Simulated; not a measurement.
# S4Ga2Ag2, r2SCAN with spin-orbit coupling: a self-consistent calculation at fixed positions

Program: an electronic-structure code (development build), plane waves with its own PAW datasets. The cell is strained, with displaced atoms. It was generated, and needn't be a real material.

## Input

Lengths are in Å, energies in eV and positions fractional. Keys for the starting density, mixing and convergence are left out.

```yaml
crystal:
  lattice:
    - [3.890412, 3.987986, 0.101335]
    - [3.901125, -3.998722, -0.054205]
    - [3.721987, -0.099765, -4.957161]
  atoms:
    - { symbol: S, position: [0.010798, 0.670845, 0.783072] }
    - { symbol: S, position: [0.686452, 0.966539, 0.305198] }
    - { symbol: Ga, position: [0.620582, 0.378693, 0.030025] }
    - { symbol: Ga, position: [0.439102, 0.670777, 0.466131] }
    - { symbol: S, position: [0.537188, 0.264641, 0.704087] }
    - { symbol: S, position: [0.274168, 0.466276, 0.233041] }
    - { symbol: Ag, position: [0.099898, 0.909601, 0.95839] }
    - { symbol: Ag, position: [0.833604, 0.100123, 0.536887] }
kpoints:
  mp_grid: { grid: [4, 4, 4], shift: [0.5, 0.0, 0.5] }
magnetization:
  noncollinear: true
  spin_orbit: true
scf:
  occupations: { method: fermi_dirac, width: 0.1061 }
hamiltonian:
  pseudopotentials: { kind: paw_fr }
  xc: r2scan
basis:
  ecutwfc: 500
```

## Result

- Free energy: -26389.4542 eV per cell, -3298.6818 eV per atom (its zero depends on the PAW datasets)
- Energy extrapolated to zero smearing: -26389.4542 eV per cell
- Valence electrons: 88
- k-points at the start of the run: 32
- Spin: spinor wavefunctions, with every site's spin moment under 0.01 μB

Electrons near each atom are the smooth valence density's integral over a sphere (radii in Å: S 1.32, Ga 1.40, Ag 1.40). The spheres may overlap, only waves up to 11 Å⁻¹ are summed, and the values aren't ionic charges.

| Atom | Electrons |
|---|---|
| S 1 | 5.63 |
| S 2 | 6.29 |
| Ga 3 | 12.49 |
| Ga 4 | 12.96 |
| S 5 | 5.77 |
| S 6 | 5.53 |
| Ag 7 | 18.23 |
| Ag 8 | 18.55 |

Long-wave Fourier components of the smooth valence density, as the integral over the cell of the density times exp(-iG·r), in electrons:

| h k l | d, Å | Re | Im |
|---|---|---|---|
| 0 0 1 | 4.977 | -1.42 | 3.57 |
| 1 0 0 | 4.976 | 0.59 | 8.31 |
| 0 1 0 | 4.876 | 10.8 | 0.72 |
| 0 1 1 | 4.865 | -3.53 | 9.22 |
| 1 0 1 | 4.743 | 7.97 | -2.07 |
| 1 -1 0 | 3.991 | 3.72 | 1.19 |
| 1 1 1 | 3.893 | 0.92 | 4.02 |
| 1 -1 -1 | 3.174 | -5.47 | -41.1 |
| 1 1 0 | 3.129 | 39.0 | 9.12 |
| 1 -1 1 | 3.057 | 15.7 | -43.7 |
| 1 1 2 | 3.007 | 42.3 | -11.0 |
| 1 0 -1 | 2.922 | 7.73 | -18.1 |
| 0 1 -1 | 2.856 | -3.79 | -4.99 |
| 0 1 2 | 2.849 | -4.82 | 3.94 |

This state isn't known to be the ground state.
